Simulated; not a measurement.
# F24Pt4Mn4Rh, r2SCAN: a self-consistent calculation at fixed positions

Program: an electronic-structure code (development build), plane waves with its own PAW datasets. The cell is a crystal's, with a point defect. It was generated, and needn't be a real material.

## Input

Lengths are in Å, energies in eV and positions fractional. Keys for the starting density, mixing and convergence are left out.

```yaml
crystal:
  lattice:
    - [5.029086, 5.847071, 4.697308]
    - [-5.012421, 5.817705, 4.715812]
    - [-0.017099, -2.890328, 4.674516]
  atoms:
    - { symbol: F, position: [0.118416, 0.322628, 0.316207] }
    - { symbol: F, position: [0.122075, 0.823957, 0.806231] }
    - { symbol: F, position: [0.622942, 0.819507, 0.322728] }
    - { symbol: F, position: [0.626799, 0.320673, 0.808969] }
    - { symbol: F, position: [0.434334, 0.623969, 0.705102] }
    - { symbol: F, position: [0.432184, 0.113233, 0.214718] }
    - { symbol: F, position: [0.931722, 0.119634, 0.724127] }
    - { symbol: F, position: [0.932255, 0.619798, 0.201994] }
    - { symbol: F, position: [0.326213, 0.935215, 0.499607] }
    - { symbol: F, position: [0.31643, 0.438697, 0.009865] }
    - { symbol: F, position: [0.825152, 0.4362, 0.496973] }
    - { symbol: F, position: [0.82927, 0.931991, 0.998105] }
    - { symbol: F, position: [0.377264, 0.672844, 0.179094] }
    - { symbol: F, position: [0.378949, 0.175894, 0.682816] }
    - { symbol: F, position: [0.878181, 0.178197, 0.18652] }
    - { symbol: F, position: [0.871609, 0.68202, 0.686843] }
    - { symbol: F, position: [0.063192, 0.380948, 0.793522] }
    - { symbol: F, position: [0.071099, 0.87941, 0.299838] }
    - { symbol: F, position: [0.56394, 0.883658, 0.799069] }
    - { symbol: F, position: [0.569045, 0.377309, 0.282747] }
    - { symbol: F, position: [0.174813, 0.064955, 0.000647] }
    - { symbol: F, position: [0.174784, 0.561146, 0.504099] }
    - { symbol: F, position: [0.679451, 0.567599, 0.000551] }
    - { symbol: F, position: [0.675523, 0.057966, 0.496459] }
    - { symbol: Pt, position: [0.002391, 0.998109, 0.005484] }
    - { symbol: Pt, position: [0.000531, 0.499928, 0.496116] }
    - { symbol: Pt, position: [0.499509, 0.499425, 0.010049] }
    - { symbol: Pt, position: [0.500369, 0.996883, 0.499416] }
    - { symbol: Mn, position: [0.250484, 0.752259, 0.49904] }
    - { symbol: Mn, position: [0.251189, 0.249333, 0.003397] }
    - { symbol: Mn, position: [0.747364, 0.252591, 0.49695] }
    - { symbol: Mn, position: [0.75667, 0.747279, 0.997787] }
    - { symbol: Rh, position: [0.629583, 0.095998, 0.970142] }
kpoints:
  mp_grid: { grid: [2, 2, 4], shift: [0.0, 0.5, 0.5] }
magnetization:
  spin_polarized: false
scf:
  occupations: { method: methfessel_paxton, width: 0.039 }
  lower_state_search: "off"
hamiltonian:
  pseudopotentials: { kind: paw }
  xc: r2scan
basis:
  ecutwfc: 500
```

## Result

- Free energy: -91586.3501 eV per cell, -2775.3439 eV per atom (its zero depends on the PAW datasets)
- Energy extrapolated to zero smearing: -91586.3504 eV per cell
- Valence electrons: 317
- k-points at the start of the run: 8
- Spin: not polarised

Electrons near each atom are the smooth valence density's integral over a sphere (radii in Å: F 0.96, Pt 1.40, Mn 1.40, Rh 1.40). The spheres may overlap, only waves up to 11 Å⁻¹ are summed, and the values aren't ionic charges.

| Atom | Electrons |
|---|---|
| F 1 | 6.80 |
| F 2 | 6.79 |
| F 3 | 6.80 |
| F 4 | 6.81 |
| F 5 | 6.78 |
| F 6 | 6.90 |
| F 7 | 6.85 |
| F 8 | 6.83 |
| F 9 | 6.82 |
| F 10 | 6.77 |
| F 11 | 6.80 |
| F 12 | 6.92 |
| F 13 | 6.83 |
| F 14 | 6.80 |
| F 15 | 6.80 |
| F 16 | 6.78 |
| F 17 | 6.80 |
| F 18 | 6.83 |
| F 19 | 6.83 |
| F 20 | 6.90 |
| F 21 | 6.81 |
| F 22 | 6.81 |
| F 23 | 6.77 |
| F 24 | 6.82 |
| Pt 25 | 18.26 |
| Pt 26 | 18.13 |
| Pt 27 | 18.15 |
| Pt 28 | 18.44 |
| Mn 29 | 14.66 |
| Mn 30 | 14.59 |
| Mn 31 | 14.62 |
| Mn 32 | 14.79 |
| Rh 33 | 16.38 |

Long-wave Fourier components of the smooth valence density, as its integral over the cell times exp(-iG·r), in electrons:

| h k l | d, Å | Re | Im |
|---|---|---|---|
| 1 0 0 | 8.334 | -9.92 | 11.5 |
| 0 1 0 | 8.310 | 13.2 | -7.75 |
| 1 1 0 | 7.436 | -3.30 | 14.2 |
| 0 0 1 | 5.453 | 14.3 | 0.46 |
| 1 -1 0 | 5.021 | -14.6 | 2.02 |
| 0 1 1 | 4.725 | 10.5 | -4.51 |
| 1 0 1 | 4.704 | -10.1 | 8.76 |
| 1 1 1 | 4.685 | 11.8 | 12.5 |
| 2 1 0 | 4.450 | -8.50 | -10.9 |
| 1 2 0 | 4.440 | 5.62 | 11.2 |
| 1 0 -1 | 4.434 | -4.80 | 10.9 |
| 0 1 -1 | 4.410 | 9.94 | -11.6 |
| 2 0 0 | 4.167 | 8.92 | -12.6 |
| 1 1 -1 | 4.157 | 15.0 | 14.5 |

This state isn't known to be the ground state.
